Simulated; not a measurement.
# Al2Rb2Se2, PBE: a self-consistent calculation at fixed positions

Program: an electronic-structure code (development build), plane waves with its own PAW datasets. The cell is a known structure type with other elements put in, then strained and with its atoms displaced. It was generated, and needn't be a real material.

## Input

Lengths are in Å, energies in eV and positions fractional. Keys for the starting density, mixing and convergence are left out.

```yaml
crystal:
  lattice:
    - [3.57277, 4.249694, -0.153483]
    - [3.344315, -4.063739, 0.098733]
    - [0.054443, 0.204146, -6.880775]
  atoms:
    - { symbol: Al, position: [0.995595, 0.005132, 0.004014] }
    - { symbol: Al, position: [0.009095, 0.004618, 0.50164] }
    - { symbol: Rb, position: [0.372785, 0.640604, 0.75072] }
    - { symbol: Rb, position: [0.632151, 0.369866, 0.253052] }
    - { symbol: Se, position: [0.789115, 0.208443, 0.751759] }
    - { symbol: Se, position: [0.203705, 0.795367, 0.250126] }
kpoints:
  mp_grid: { grid: [4, 4, 3], shift: [0.5, 0.0, 0.0] }
magnetization:
  spin_polarized: false
scf:
  occupations: { method: fermi_dirac, width: 0.0252 }
  lower_state_search: "off"
hamiltonian:
  pseudopotentials: { kind: paw }
  xc: pbe
basis:
  ecutwfc: 420
```

## Result

- Free energy: -18548.4143 eV per cell, -3091.4024 eV per atom (its zero depends on the PAW datasets)
- Energy extrapolated to zero smearing: -18548.4104 eV per cell
- Valence electrons: 56
- k-points at the start of the run: 24
- Spin: not polarised

Electrons near each atom are the smooth valence density's integral over a sphere (radii in Å: Al 1.40, Rb 1.40, Se 1.40). The spheres may overlap, only waves up to 11 Å⁻¹ are summed, and the values aren't ionic charges.

| Atom | Electrons |
|---|---|
| Al 1 | 1.90 |
| Al 2 | 2.01 |
| Rb 3 | 7.48 |
| Rb 4 | 7.48 |
| Se 5 | 15.06 |
| Se 6 | 15.08 |

Long-wave Fourier components of the smooth valence density, as its integral over the cell times exp(-iG·r), in electrons:

| h k l | d, Å | Re | Im |
|---|---|---|---|
| 0 0 1 | 6.871 | 0.06 | -0.02 |
| 1 0 0 | 5.454 | 1.78 | 0.25 |
| 0 1 0 | 5.173 | 2.23 | 0.07 |
| 1 0 1 | 4.379 | -16.6 | -0.55 |
| 0 1 -1 | 4.188 | -16.2 | -0.02 |
| 1 0 -1 | 4.172 | 16.7 | 0.90 |
| 1 -1 0 | 4.147 | -21.0 | -0.75 |
| 0 1 1 | 4.080 | 16.3 | -0.07 |
| 1 -1 1 | 3.647 | -22.7 | -0.33 |
| 1 -1 -1 | 3.461 | 21.9 | 0.88 |
| 1 1 0 | 3.454 | 35.1 | -0.30 |
| 0 0 2 | 3.436 | -32.2 | 0.44 |
| 1 1 1 | 3.103 | 0.24 | 0.03 |
| 1 1 -1 | 3.070 | -0.19 | 0.09 |

This state isn't known to be the ground state.
